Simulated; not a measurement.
# O8Li2Fe2P2, PBE: a self-consistent calculation at fixed positions

Program: an electronic-structure code (development build), plane waves with its own PAW datasets. The cell matches entry 7222395 of the Crystallography Open Database, at 1.007 times its volume per atom.

## Input

Lengths are in Å, energies in eV and positions fractional. Keys for the starting density, mixing and convergence are left out.

```yaml
crystal:
  lattice:
    - [2.767651, 4.137446, 0.0]
    - [2.767651, -4.137446, 0.0]
    - [0.0, 0.0, -6.172018]
  atoms:
    - { symbol: O, position: [0.695, 0.761, 0.75] }
    - { symbol: O, position: [0.305, 0.239, 0.25] }
    - { symbol: O, position: [0.761, 0.695, 0.25] }
    - { symbol: O, position: [0.239, 0.305, 0.75] }
    - { symbol: Li, position: [0.676, 0.324, 0.75] }
    - { symbol: Li, position: [0.324, 0.676, 0.25] }
    - { symbol: Fe, position: [0.0, 0.0, 0.0] }
    - { symbol: Fe, position: [0.0, 0.0, 0.5] }
    - { symbol: P, position: [0.3504, 0.6496, 0.75] }
    - { symbol: P, position: [0.6496, 0.3504, 0.25] }
    - { symbol: O, position: [0.247, 0.753, 0.957] }
    - { symbol: O, position: [0.753, 0.247, 0.457] }
    - { symbol: O, position: [0.753, 0.247, 0.043] }
    - { symbol: O, position: [0.247, 0.753, 0.543] }
kpoints:
  mp_grid: { grid: [4, 4, 3], shift: [0.0, 0.0, 0.0] }
magnetization:
  spin_polarized: false
scf:
  occupations: { method: fermi_dirac }
  lower_state_search: "off"
hamiltonian:
  pseudopotentials: { kind: paw }
  xc: pbe
basis:
  ecutwfc: 420
```

## Result

- Free energy: -15425.3164 eV per cell, -1101.8083 eV per atom (its zero depends on the PAW datasets)
- Energy extrapolated to zero smearing: -15425.2270 eV per cell
- Valence electrons: 96
- k-points at the start of the run: 14
- Spin: not polarised

Electrons near each atom are the smooth valence density's integral over a sphere (radii in Å: O 0.95, Li 1.40, Fe 1.40, P 1.39). The spheres may overlap, only waves up to 11 Å⁻¹ are summed, and the values aren't ionic charges.

| Atom | Electrons |
|---|---|
| O 1 | 5.84 |
| O 2 | 5.84 |
| O 3 | 5.84 |
| O 4 | 5.84 |
| Li 5 | 3.40 |
| Li 6 | 3.40 |
| Fe 7 | 15.51 |
| Fe 8 | 15.51 |
| P 9 | 9.31 |
| P 10 | 9.31 |
| O 11 | 5.90 |
| O 12 | 5.90 |
| O 13 | 5.90 |
| O 14 | 5.90 |

Long-wave Fourier components of the smooth valence density, as its integral over the cell times exp(-iG·r), in electrons:

| h k l | d, Å | Re | Im |
|---|---|---|---|
| 0 1 0 | 4.601 | 19.1 | 0.00 |
| 1 0 0 | 4.601 | 19.1 | 0.00 |
| 1 -1 0 | 4.137 | 20.0 | 0.00 |
| 0 1 1 | 3.689 | -5.81 | 0.00 |
| 0 1 -1 | 3.689 | 5.81 | 0.00 |
| 1 0 1 | 3.689 | 5.81 | 0.00 |
| 1 0 -1 | 3.689 | -5.81 | 0.00 |
| 1 -1 1 | 3.437 | -8.07 | 0.00 |
| 1 -1 -1 | 3.437 | 8.07 | 0.00 |
| 0 0 2 | 3.086 | 13.8 | 0.00 |
| 1 1 0 | 2.768 | 28.4 | 0.00 |
| 0 1 2 | 2.563 | 25.9 | 0.00 |
| 0 1 -2 | 2.563 | 25.9 | 0.00 |
| 1 0 2 | 2.563 | 25.9 | 0.00 |

This state isn't known to be the ground state.
